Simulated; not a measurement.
# Sc2GeZn, revPBE +U: a self-consistent calculation at fixed positions

Program: an electronic-structure code (development build), plane waves with its own PAW datasets. The cell is a known structure type with other elements put in, then strained and with its atoms displaced. It was generated, and needn't be a real material.

## Input

Lengths are in Å, energies in eV and positions fractional. Keys for the starting density, mixing and convergence are left out.

```yaml
crystal:
  lattice:
    - [-0.002533, 3.568551, 3.559814]
    - [3.553707, 0.021482, 3.535798]
    - [3.581879, 3.572707, -0.006689]
  atoms:
    - { symbol: Sc, position: [0.237164, 0.286819, 0.25297] }
    - { symbol: Sc, position: [0.743979, 0.746838, 0.761758] }
    - { symbol: Ge, position: [0.985552, 0.056604, 0.961651] }
    - { symbol: Zn, position: [0.501158, 0.522614, 0.506878] }
kpoints:
  mp_grid: { grid: [5, 5, 4], shift: [0.0, 0.0, 0.5] }
magnetization:
  spin_polarized: false
scf:
  occupations: { method: gaussian, width: 0.0488 }
  lower_state_search: "off"
hamiltonian:
  pseudopotentials: { kind: paw }
  xc: revpbe
  hubbard:
    projectors: all-electron-ortho-atomic
    sites: [{ species: Sc, l: d, u_eff: 4.29 }]
basis:
  ecutwfc: 420
```

## Result

- Free energy: -11894.9007 eV per cell, -2973.7252 eV per atom (its zero depends on the PAW datasets)
- Energy extrapolated to zero smearing: -11894.8980 eV per cell
- Valence electrons: 48
- k-points at the start of the run: 50
- Spin: not polarised

Electrons near each atom are the smooth valence density's integral over a sphere (radii in Å: Sc 1.40, Ge 1.40, Zn 1.40). The spheres may overlap, only waves up to 11 Å⁻¹ are summed, and the values aren't ionic charges.

| Atom | Electrons |
|---|---|
| Sc 1 | 9.26 |
| Sc 2 | 9.26 |
| Ge 3 | 12.89 |
| Zn 4 | 11.20 |

Eigenvalues of the Hubbard occupation matrices (for one spin):

- Sc 1 3d: 0.14 0.15 0.15 0.18 0.19
- Sc 2 3d: 0.14 0.15 0.16 0.19 0.20

Long-wave Fourier components of the smooth valence density, as its integral over the cell times exp(-iG·r), in electrons:

| h k l | d, Å | Re | Im |
|---|---|---|---|
| 0 0 1 | 4.126 | 1.62 | 3.09 |
| 1 0 0 | 4.119 | 1.82 | 1.13 |
| 1 1 1 | 4.115 | 2.90 | 1.48 |
| 0 1 0 | 4.082 | -1.06 | -2.33 |
| 0 1 1 | 3.569 | 5.78 | -0.79 |
| 1 0 1 | 3.560 | 5.20 | 2.85 |
| 1 1 0 | 3.551 | 5.39 | -3.54 |
| 1 1 2 | 2.530 | 26.3 | -1.37 |
| 1 0 -1 | 2.528 | 26.6 | 0.09 |
| 2 1 1 | 2.520 | 26.5 | -1.28 |
| 1 -1 0 | 2.511 | 25.4 | 6.43 |
| 0 1 -1 | 2.508 | 24.9 | -6.19 |
| 1 2 1 | 2.506 | 25.1 | -7.69 |
| 0 1 2 | 2.159 | 1.68 | 2.34 |

This state isn't known to be the ground state.
